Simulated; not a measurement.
# GeO4H7, r2SCAN: a self-consistent calculation at fixed positions

Program: an electronic-structure code (development build), plane waves with its own PAW datasets. The system is an isolated atom, molecule or cluster in a periodic box.

## Input

Lengths are in Å, energies in eV and positions fractional. Keys for the starting density, mixing and convergence are left out.

```yaml
crystal:
  lattice:
    - [12.499111, 0.0, 0.0]
    - [0.0, 13.142762, 0.0]
    - [0.0, 0.0, 13.479286]
  atoms:
    - { symbol: Ge, position: [0.467835699, 0.499337798, 0.500770584] }
    - { symbol: O, position: [0.561189148, 0.585712475, 0.457883187] }
    - { symbol: H, position: [0.562836519, 0.65741334, 0.458745459] }
    - { symbol: H, position: [0.639771587, 0.566535025, 0.435859057] }
    - { symbol: O, position: [0.513210119, 0.429466312, 0.596995599] }
    - { symbol: H, position: [0.530748305, 0.452575636, 0.665966372] }
    - { symbol: H, position: [0.521477468, 0.356878425, 0.601299981] }
    - { symbol: O, position: [0.433604264, 0.416306977, 0.403665792] }
    - { symbol: H, position: [0.406358428, 0.438062394, 0.334033628] }
    - { symbol: H, position: [0.437441914, 0.34258666, 0.393006124] }
    - { symbol: O, position: [0.361991919, 0.570686209, 0.52783277] }
    - { symbol: H, position: [0.360228413, 0.64259928, 0.526776285] }
kpoints:
  mp_grid: { grid: [1, 1, 1], shift: [0.0, 0.0, 0.0] }
magnetization:
  spin_polarized: true
scf:
  occupations: { method: methfessel_paxton, width: 0.0419 }
hamiltonian:
  pseudopotentials: { kind: paw }
  xc: r2scan
basis:
  ecutwfc: 500
```

## Result

- Free energy: -6678.7350 eV per cell, -556.5612 eV per atom (its zero depends on the PAW datasets)
- Energy extrapolated to zero smearing: -6678.7350 eV per cell
- Valence electrons: 45
- k-points at the start of the run: 1
- Spin: collinear
- Total spin moment of the cell: about 1.0 μB

Electrons near each atom are the smooth valence density's integral over a sphere (radii in Å: Ge 1.40, O 0.95, H 0.66). The spheres may overlap, only waves up to 11 Å⁻¹ are summed, and the values aren't ionic charges. The spin moments are the program's own, from other spheres that don't overlap.

| Atom | Electrons | Spin moment, μB |
|---|---|---|
| Ge 1 | 15.57 | 0.00 |
| O 2 | 6.11 | 0.03 |
| H 3 | 1.09 | 0.01 |
| H 4 | 0.83 | 0.03 |
| O 5 | 6.15 | -0.01 |
| H 6 | 0.94 | -0.01 |
| H 7 | 1.04 | 0.00 |
| O 8 | 6.06 | 0.02 |
| H 9 | 0.87 | 0.02 |
| H 10 | 0.98 | 0.01 |
| O 11 | 6.02 | 0.01 |
| H 12 | 1.09 | 0.00 |

Long-wave Fourier components of the smooth valence density, as its integral over the cell times exp(-iG·r), in electrons:

| h k l | d, Å | Re | Im |
|---|---|---|---|
| 0 0 1 | 13.479 | -40.0 | -1.03 |
| 0 1 0 | 13.143 | -39.3 | -0.21 |
| 1 0 0 | 12.499 | -39.3 | -7.05 |
| 0 1 1 | 9.410 | 35.4 | -0.63 |
| 0 1 -1 | 9.410 | 35.0 | -1.71 |
| 1 0 1 | 9.165 | 34.3 | 7.11 |
| 1 0 -1 | 9.165 | 35.5 | 5.76 |
| 1 1 0 | 9.057 | 33.8 | 7.79 |
| 1 -1 0 | 9.057 | 35.2 | 5.04 |
| 1 1 1 | 7.518 | -30.5 | -4.14 |
| 1 1 -1 | 7.518 | -30.6 | -7.78 |
| 1 -1 1 | 7.518 | -30.3 | -8.23 |
| 1 -1 -1 | 7.518 | -32.1 | -3.44 |
| 0 0 2 | 6.740 | 28.5 | 1.59 |

This state isn't known to be the ground state.
